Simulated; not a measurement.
# Au4K4N4, a composed functional: a self-consistent calculation at fixed positions

Program: an electronic-structure code (development build), plane waves with its own PAW datasets. The cell is disordered. It was generated, and needn't be a real material.

## Input

Lengths are in Å, energies in eV and positions fractional. Keys for the starting density, mixing and convergence are left out.

```yaml
crystal:
  lattice:
    - [6.584788, -0.947294, -1.902439]
    - [1.4797, 6.222426, 0.908007]
    - [0.815089, 0.380847, 6.657953]
  atoms:
    - { symbol: Au, position: [0.299321, 0.49107, 0.042608] }
    - { symbol: Au, position: [0.09216, 0.34936, 0.430944] }
    - { symbol: Au, position: [0.961402, 0.730742, 0.667048] }
    - { symbol: Au, position: [0.039854, 0.187993, 0.072187] }
    - { symbol: K, position: [0.288761, 0.788538, 0.38862] }
    - { symbol: K, position: [0.660549, 0.381812, 0.721605] }
    - { symbol: K, position: [0.578066, 0.844183, 0.906107] }
    - { symbol: K, position: [0.696428, 0.102087, 0.325267] }
    - { symbol: "N", position: [0.936893, 0.036217, 0.793601] }
    - { symbol: "N", position: [0.567929, 0.522704, 0.294638] }
    - { symbol: "N", position: [0.319487, 0.180326, 0.916001] }
    - { symbol: "N", position: [0.856978, 0.62797, 0.241032] }
kpoints:
  mp_grid: { grid: [3, 3, 3], shift: [0.5, 0.5, 0.5] }
magnetization:
  spin_polarized: false
scf:
  occupations: { method: fermi_dirac }
  lower_state_search: "off"
hamiltonian:
  pseudopotentials: { kind: paw }
  xc: { exchange: rpbe, correlation: lda }
basis:
  ecutwfc: 420
```

## Result

- Free energy: -60834.4122 eV per cell, -5069.5344 eV per atom (its zero depends on the PAW datasets)
- Energy extrapolated to zero smearing: -60834.2687 eV per cell
- Valence electrons: 132
- k-points at the start of the run: 14
- Spin: not polarised

Electrons near each atom are the smooth valence density's integral over a sphere (radii in Å: Au 1.40, K 1.40, N 1.02). The spheres may overlap, only waves up to 11 Å⁻¹ are summed, and the values aren't ionic charges.

| Atom | Electrons |
|---|---|
| Au 1 | 17.73 |
| Au 2 | 17.67 |
| Au 3 | 17.70 |
| Au 4 | 17.78 |
| K 5 | 7.88 |
| K 6 | 7.88 |
| K 7 | 7.88 |
| K 8 | 7.88 |
| N 9 | 4.41 |
| N 10 | 4.41 |
| N 11 | 4.39 |
| N 12 | 4.29 |

Long-wave Fourier components of the smooth valence density, as its integral over the cell times exp(-iG·r), in electrons:

| h k l | d, Å | Re | Im |
|---|---|---|---|
| 1 0 0 | 6.799 | 28.3 | -12.7 |
| 0 0 1 | 6.444 | 7.83 | -6.63 |
| 0 1 0 | 6.275 | -17.2 | -10.8 |
| 1 0 -1 | 5.164 | 1.14 | -14.3 |
| 0 1 1 | 5.133 | -13.1 | -4.18 |
| 1 1 0 | 4.826 | -5.96 | 4.98 |
| 1 -1 0 | 4.423 | 12.7 | 23.7 |
| 1 0 1 | 4.306 | -23.5 | -8.42 |
| 1 -1 -1 | 4.246 | -5.98 | 16.5 |
| 0 1 -1 | 4.049 | 18.7 | -17.3 |
| 1 1 1 | 3.962 | -7.40 | -3.73 |
| 1 1 -1 | 3.771 | 17.9 | -2.62 |
| 2 0 0 | 3.399 | 10.6 | -8.67 |
| 2 0 -1 | 3.258 | 4.38 | -1.10 |

This state isn't known to be the ground state.
